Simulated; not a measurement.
# Tm3N4Nd, r2SCAN: a self-consistent calculation at fixed positions

Program: an electronic-structure code (development build), plane waves with its own PAW datasets. The cell is a stack of two films. It was generated, and needn't be a real material.

## Input

Lengths are in Å, energies in eV and positions fractional. Keys for the starting density, mixing and convergence are left out.

```yaml
crystal:
  lattice:
    - [3.562032, -0.014152, 0.003494]
    - [1.76876, 3.063017, 0.002537]
    - [0.011481, 0.002994, 11.695525]
  atoms:
    - { symbol: Tm, position: [0.70884, 0.512532, 0.050273], spin: 2.0 }
    - { symbol: Tm, position: [0.05202, 0.803726, 0.286492], spin: -2.0 }
    - { symbol: Tm, position: [0.385612, 0.162995, 0.514955], spin: -2.0 }
    - { symbol: "N", position: [0.373301, 0.186561, 0.168896] }
    - { symbol: "N", position: [0.706328, 0.496398, 0.390331] }
    - { symbol: "N", position: [0.023111, 0.816085, 0.623297] }
    - { symbol: "N", position: [0.683963, 0.085533, 0.890169] }
    - { symbol: Nd, position: [0.050859, 0.436419, 0.767786], spin: -3.0 }
kpoints:
  mp_grid: { grid: [6, 6, 2], shift: [0.0, 0.0, 0.5] }
magnetization:
  spin_polarized: true
scf:
  occupations: { method: fermi_dirac }
hamiltonian:
  pseudopotentials: { kind: paw }
  xc: r2scan
basis:
  ecutwfc: 500
```

## Result

- Free energy: -47665.2370 eV per cell, -5958.1546 eV per atom (its zero depends on the PAW datasets)
- Energy extrapolated to zero smearing: -47665.1887 eV per cell
- Valence electrons: 103
- k-points at the start of the run: 36
- Spin: collinear
- Total spin moment of the cell: about -4.9 μB

Electrons near each atom are the smooth valence density's integral over a sphere (radii in Å: Tm 1.40, N 1.02, Nd 1.40). The spheres may overlap, only waves up to 11 Å⁻¹ are summed, and the values aren't ionic charges. The spin moments are the program's own, from other spheres that don't overlap.

| Atom | Electrons | Spin moment, μB |
|---|---|---|
| Tm 1 | 20.73 | 1.80 |
| Tm 2 | 20.90 | -1.91 |
| Tm 3 | 20.84 | -1.88 |
| N 4 | 4.81 | 0.00 |
| N 5 | 4.85 | -0.03 |
| N 6 | 4.90 | 0.06 |
| N 7 | 4.73 | 0.12 |
| Nd 8 | 11.73 | -2.75 |

Long-wave Fourier components of the smooth valence density, as its integral over the cell times exp(-iG·r), in electrons:

| h k l | d, Å | Re | Im |
|---|---|---|---|
| 0 0 1 | 11.695 | -5.71 | -14.2 |
| 0 0 2 | 5.848 | 6.69 | -3.72 |
| 0 0 3 | 3.898 | 0.38 | -0.55 |
| 1 0 0 | 3.092 | 4.13 | 1.41 |
| 1 1 0 | 3.070 | -9.22 | 5.64 |
| 0 1 0 | 3.070 | -6.21 | -1.98 |
| 1 0 1 | 2.990 | 2.20 | 20.8 |
| 1 0 -1 | 2.988 | 0.03 | 28.2 |
| 1 1 1 | 2.971 | 13.0 | -32.5 |
| 0 1 1 | 2.970 | -5.46 | 4.12 |
| 0 1 -1 | 2.969 | -34.4 | 6.91 |
| 1 1 -1 | 2.968 | 9.21 | -4.03 |
| 0 0 4 | 2.924 | 22.5 | -29.8 |
| 1 0 2 | 2.735 | -30.4 | 18.7 |

This state isn't known to be the ground state. An open f shell has many self-consistent states, and a run often ends in a higher one.
